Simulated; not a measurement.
# In3Ca4Au4, PBE: a self-consistent calculation at fixed positions

Program: an electronic-structure code (development build), plane waves with its own PAW datasets. The cell is a crystal's, with a point defect. It was generated, and needn't be a real material.

## Input

Lengths are in Å, energies in eV and positions fractional. Keys for the starting density, mixing and convergence are left out.

```yaml
crystal:
  lattice:
    - [7.509902, 0.008327, -0.033312]
    - [0.005182, 4.78023, 0.010883]
    - [-0.037879, 0.019886, 8.551974]
  atoms:
    - { symbol: In, position: [0.164804, 0.236485, 0.056922] }
    - { symbol: In, position: [0.317696, 0.791055, 0.555258] }
    - { symbol: In, position: [0.671582, 0.213075, 0.446565] }
    - { symbol: Ca, position: [0.048173, 0.253554, 0.698784] }
    - { symbol: Ca, position: [0.469819, 0.789631, 0.165509] }
    - { symbol: Ca, position: [0.538644, 0.270004, 0.810948] }
    - { symbol: Ca, position: [0.957014, 0.783103, 0.329111] }
    - { symbol: Au, position: [0.278, 0.21996, 0.394466] }
    - { symbol: Au, position: [0.210893, 0.738522, 0.898553] }
    - { symbol: Au, position: [0.789786, 0.276353, 0.137864] }
    - { symbol: Au, position: [0.745146, 0.740883, 0.628581] }
kpoints:
  mp_grid: { grid: [3, 4, 2], shift: [0.0, 0.0, 0.0] }
magnetization:
  spin_polarized: false
scf:
  occupations: { method: fermi_dirac, width: 0.0179 }
  lower_state_search: "off"
hamiltonian:
  pseudopotentials: { kind: paw }
  xc: pbe
basis:
  ecutwfc: 420
```

## Result

- Free energy: -76663.9581 eV per cell, -6969.4507 eV per atom (its zero depends on the PAW datasets)
- Energy extrapolated to zero smearing: -76663.9552 eV per cell
- Valence electrons: 155
- k-points at the start of the run: 14
- Spin: not polarised

Electrons near each atom are the smooth valence density's integral over a sphere (radii in Å: In 1.40, Ca 1.40, Au 1.40). The spheres may overlap, only waves up to 11 Å⁻¹ are summed, and the values aren't ionic charges.

| Atom | Electrons |
|---|---|
| In 1 | 11.49 |
| In 2 | 11.54 |
| In 3 | 11.47 |
| Ca 4 | 8.39 |
| Ca 5 | 8.37 |
| Ca 6 | 8.33 |
| Ca 7 | 8.39 |
| Au 8 | 17.89 |
| Au 9 | 17.83 |
| Au 10 | 17.78 |
| Au 11 | 17.80 |

Long-wave Fourier components of the smooth valence density, as its integral over the cell times exp(-iG·r), in electrons:

| h k l | d, Å | Re | Im |
|---|---|---|---|
| 0 0 1 | 8.552 | -11.1 | -3.89 |
| 1 0 0 | 7.510 | 0.37 | -10.0 |
| 1 0 -1 | 5.668 | 5.64 | -8.92 |
| 1 0 1 | 5.618 | 13.8 | -10.9 |
| 0 1 0 | 4.780 | 6.45 | -10.1 |
| 0 0 2 | 4.276 | 9.09 | -6.99 |
| 0 1 1 | 4.181 | -31.7 | -10.4 |
| 0 1 -1 | 4.164 | 16.2 | -0.34 |
| 1 1 0 | 4.037 | 4.20 | -8.00 |
| 1 -1 0 | 4.029 | -9.13 | -3.74 |
| 2 0 0 | 3.755 | -43.6 | -5.41 |
| 1 0 -2 | 3.730 | -36.5 | -13.2 |
| 1 0 2 | 3.702 | 29.4 | -18.2 |
| 1 -1 -1 | 3.657 | -18.7 | 6.30 |

This state isn't known to be the ground state.
